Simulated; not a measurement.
# Se3As3Zr2C2, a composed functional: a self-consistent calculation at fixed positions

Program: an electronic-structure code (development build), plane waves with its own PAW datasets. The cell is a stack of two films. It was generated, and needn't be a real material.

## Input

Lengths are in Å, energies in eV and positions fractional. Keys for the starting density, mixing and convergence are left out.

```yaml
crystal:
  lattice:
    - [3.983177, -0.006051, 0.018673]
    - [1.986348, 3.51462, -0.030706]
    - [0.085863, -0.212609, 18.827442]
  atoms:
    - { symbol: Se, position: [0.129775, 0.918442, 0.083781] }
    - { symbol: Se, position: [0.522196, 0.22955, 0.317798] }
    - { symbol: Se, position: [0.793551, 0.586757, 0.540956] }
    - { symbol: As, position: [0.447148, 0.204749, 0.138322] }
    - { symbol: As, position: [0.819306, 0.606783, 0.346399] }
    - { symbol: As, position: [0.14307, 0.869305, 0.589469] }
    - { symbol: Zr, position: [0.293635, 0.054294, 0.748114] }
    - { symbol: Zr, position: [0.697845, 0.294588, 0.888421] }
    - { symbol: C, position: [0.680671, 0.382535, 0.781304] }
    - { symbol: C, position: [0.030481, 0.634415, 0.930396] }
kpoints:
  mp_grid: { grid: [5, 5, 1], shift: [0.0, 0.0, 0.0] }
magnetization:
  spin_polarized: false
scf:
  occupations: { method: fermi_dirac }
  lower_state_search: "off"
hamiltonian:
  pseudopotentials: { kind: paw }
  xc: { exchange: { pbe: 0.8, slater: 0.2 }, correlation: lyp }
basis:
  ecutwfc: 420
```

## Result

- Free energy: -39624.7620 eV per cell, -3962.4762 eV per atom (its zero depends on the PAW datasets)
- Energy extrapolated to zero smearing: -39624.6351 eV per cell
- Valence electrons: 125
- k-points at the start of the run: 13
- Spin: not polarised

Electrons near each atom are the smooth valence density's integral over a sphere (radii in Å: Se 1.40, As 1.40, Zr 1.40, C 1.06). The spheres may overlap, only waves up to 11 Å⁻¹ are summed, and the values aren't ionic charges.

| Atom | Electrons |
|---|---|
| Se 1 | 14.95 |
| Se 2 | 15.17 |
| Se 3 | 15.01 |
| As 4 | 13.89 |
| As 5 | 14.13 |
| As 6 | 14.01 |
| Zr 7 | 9.85 |
| Zr 8 | 10.05 |
| C 9 | 3.78 |
| C 10 | 3.38 |

Long-wave Fourier components of the smooth valence density, as its integral over the cell times exp(-iG·r), in electrons:

| h k l | d, Å | Re | Im |
|---|---|---|---|
| 0 0 1 | 18.823 | -6.35 | -9.06 |
| 0 0 2 | 9.412 | -0.59 | -7.80 |
| 0 0 3 | 6.274 | 0.56 | 2.23 |
| 0 0 4 | 4.706 | -28.3 | -45.8 |
| 0 0 5 | 3.765 | -25.4 | 46.4 |
| 0 1 0 | 3.517 | 4.22 | -4.30 |
| 0 1 -1 | 3.471 | 23.5 | -18.8 |
| 1 0 0 | 3.470 | -1.82 | 4.24 |
| 1 1 0 | 3.462 | 1.73 | -0.67 |
| 0 1 1 | 3.443 | 6.51 | -15.0 |
| 1 0 1 | 3.424 | -1.45 | -2.99 |
| 1 1 -1 | 3.406 | -4.94 | -1.88 |
| 1 1 1 | 3.403 | 34.2 | 24.3 |
| 1 0 -1 | 3.401 | -9.94 | -26.6 |

This state isn't known to be the ground state.
